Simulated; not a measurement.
# Sb4Rb4Pd4, PBE: a self-consistent calculation at fixed positions

Program: an electronic-structure code (development build), plane waves with its own PAW datasets. The cell is a known structure type with other elements put in, then strained and with its atoms displaced. It was generated, and needn't be a real material.

## Input

Lengths are in Å, energies in eV and positions fractional. Keys for the starting density, mixing and convergence are left out.

```yaml
crystal:
  lattice:
    - [8.04765, -0.012928, -0.050114]
    - [-0.008138, 5.029846, 0.005522]
    - [-0.057881, 0.010132, 9.123862]
  atoms:
    - { symbol: Sb, position: [0.248426, 0.237087, 0.098475] }
    - { symbol: Sb, position: [0.239675, 0.774385, 0.625007] }
    - { symbol: Sb, position: [0.730353, 0.237385, 0.408001] }
    - { symbol: Sb, position: [0.749207, 0.765299, 0.901516] }
    - { symbol: Rb, position: [0.539538, 0.28299, 0.678552] }
    - { symbol: Rb, position: [0.986666, 0.750934, 0.184571] }
    - { symbol: Rb, position: [0.991929, 0.244246, 0.77888] }
    - { symbol: Rb, position: [0.476454, 0.718615, 0.293964] }
    - { symbol: Pd, position: [0.650971, 0.291705, 0.057954] }
    - { symbol: Pd, position: [0.875883, 0.753804, 0.58105] }
    - { symbol: Pd, position: [0.137576, 0.189687, 0.408054] }
    - { symbol: Pd, position: [0.34762, 0.796233, 0.951649] }
kpoints:
  mp_grid: { grid: [3, 4, 2], shift: [0.5, 0.0, 0.5] }
magnetization:
  spin_polarized: false
scf:
  occupations: { method: fermi_dirac }
  lower_state_search: "off"
hamiltonian:
  pseudopotentials: { kind: paw }
  xc: pbe
basis:
  ecutwfc: 420
```

## Result

- Free energy: -66897.5903 eV per cell, -5574.7992 eV per atom (its zero depends on the PAW datasets)
- Energy extrapolated to zero smearing: -66897.3757 eV per cell
- Valence electrons: 168
- k-points at the start of the run: 12
- Spin: not polarised

Electrons near each atom are the smooth valence density's integral over a sphere (radii in Å: Sb 1.40, Rb 1.40, Pd 1.40). The spheres may overlap, only waves up to 11 Å⁻¹ are summed, and the values aren't ionic charges.

| Atom | Electrons |
|---|---|
| Sb 1 | 13.00 |
| Sb 2 | 12.96 |
| Sb 3 | 12.98 |
| Sb 4 | 12.99 |
| Rb 5 | 7.53 |
| Rb 6 | 7.52 |
| Rb 7 | 7.53 |
| Rb 8 | 7.51 |
| Pd 9 | 16.98 |
| Pd 10 | 17.00 |
| Pd 11 | 16.97 |
| Pd 12 | 17.01 |

Long-wave Fourier components of the smooth valence density, as its integral over the cell times exp(-iG·r), in electrons:

| h k l | d, Å | Re | Im |
|---|---|---|---|
| 0 0 1 | 9.123 | 3.20 | 0.32 |
| 1 0 0 | 8.047 | 2.99 | 0.71 |
| 1 0 -1 | 6.073 | -21.6 | -4.61 |
| 1 0 1 | 5.998 | -31.3 | 1.10 |
| 0 1 0 | 5.030 | 9.08 | 0.84 |
| 0 0 2 | 4.562 | 30.2 | -5.31 |
| 0 1 1 | 4.409 | -32.6 | 3.46 |
| 0 1 -1 | 4.401 | 24.9 | 1.74 |
| 1 -1 0 | 4.271 | 1.89 | -14.6 |
| 1 1 0 | 4.259 | 10.2 | -7.48 |
| 2 0 0 | 4.024 | -32.9 | -3.83 |
| 1 0 -2 | 3.990 | 1.89 | 5.74 |
| 1 0 2 | 3.947 | -12.3 | 1.38 |
| 1 -1 -1 | 3.881 | -8.58 | 6.39 |

This state isn't known to be the ground state.
